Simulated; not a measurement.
# Ca2Sn2Si2O10, r2SCAN: a self-consistent calculation at fixed positions

Program: an electronic-structure code (development build), plane waves with its own PAW datasets. The cell matches entry 9006652 of the Crystallography Open Database, at 0.963 times its volume per atom.

## Input

Lengths are in Å, energies in eV and positions fractional. Keys for the starting density, mixing and convergence are left out.

```yaml
crystal:
  lattice:
    - [-7.07018454, 0.0, 0.0]
    - [-1.30510077, -4.39269776, 3.0245973]
    - [-1.30510077, 4.39269776, 3.0245973]
  atoms:
    - { symbol: Ca, position: [0.75, 0.8372, 0.1628] }
    - { symbol: Ca, position: [0.25, 0.1628, 0.8372] }
    - { symbol: Sn, position: [0.5, 0.5, 0.5] }
    - { symbol: Sn, position: [0.0, 0.5, 0.5] }
    - { symbol: Si, position: [0.25, 0.8184, 0.1816] }
    - { symbol: Si, position: [0.75, 0.1816, 0.8184] }
    - { symbol: O, position: [0.25, 0.4134, 0.5866] }
    - { symbol: O, position: [0.75, 0.5866, 0.4134] }
    - { symbol: O, position: [0.0873, 0.10717, 0.24363] }
    - { symbol: O, position: [0.4127, 0.75637, 0.89283] }
    - { symbol: O, position: [0.9127, 0.89283, 0.75637] }
    - { symbol: O, position: [0.5873, 0.24363, 0.10717] }
    - { symbol: O, position: [0.6281, 0.17821, 0.60239] }
    - { symbol: O, position: [0.8719, 0.39761, 0.82179] }
    - { symbol: O, position: [0.3719, 0.82179, 0.39761] }
    - { symbol: O, position: [0.1281, 0.60239, 0.17821] }
kpoints:
  mp_grid: { grid: [3, 4, 4], shift: [0.0, 0.5, 0.5] }
magnetization:
  spin_polarized: false
scf:
  occupations: { method: fermi_dirac }
  lower_state_search: "off"
hamiltonian:
  pseudopotentials: { kind: paw }
  xc: r2scan
basis:
  ecutwfc: 500
```

## Result

- Free energy: -22702.3976 eV per cell, -1418.8999 eV per atom (its zero depends on the PAW datasets)
- Energy extrapolated to zero smearing: -22702.3976 eV per cell
- Valence electrons: 116
- k-points at the start of the run: 16
- Spin: not polarised

Electrons near each atom are the smooth valence density's integral over a sphere (radii in Å: Ca 1.40, Sn 1.40, Si 1.40, O 0.95). The spheres may overlap, only waves up to 11 Å⁻¹ are summed, and the values aren't ionic charges.

| Atom | Electrons |
|---|---|
| Ca 1 | 8.55 |
| Ca 2 | 8.55 |
| Sn 3 | 12.97 |
| Sn 4 | 12.97 |
| Si 5 | 7.49 |
| Si 6 | 7.49 |
| O 7 | 5.90 |
| O 8 | 5.90 |
| O 9 | 5.92 |
| O 10 | 5.92 |
| O 11 | 5.92 |
| O 12 | 5.92 |
| O 13 | 5.92 |
| O 14 | 5.92 |
| O 15 | 5.92 |
| O 16 | 5.92 |

Long-wave Fourier components of the smooth valence density, as its integral over the cell times exp(-iG·r), in electrons:

| h k l | d, Å | Re | Im |
|---|---|---|---|
| 0 0 1 | 4.982 | -16.3 | 0.00 |
| 0 1 0 | 4.982 | -16.3 | 0.00 |
| 1 0 1 | 4.776 | 3.12 | 0.00 |
| 1 1 0 | 4.776 | -3.12 | 0.00 |
| 0 1 -1 | 4.393 | 11.4 | 0.00 |
| 1 1 -1 | 3.638 | 0.99 | 0.00 |
| 1 -1 1 | 3.638 | -0.99 | 0.00 |
| 1 0 -1 | 3.446 | 1.32 | 0.00 |
| 1 -1 0 | 3.446 | -1.32 | 0.00 |
| 2 0 1 | 3.247 | -28.9 | 0.00 |
| 2 1 0 | 3.247 | -28.9 | 0.00 |
| 2 0 0 | 3.246 | 1.07 | 0.00 |
| 0 1 1 | 3.025 | 31.2 | 0.00 |
| 2 1 1 | 2.845 | -6.16 | 0.00 |

This state isn't known to be the ground state.
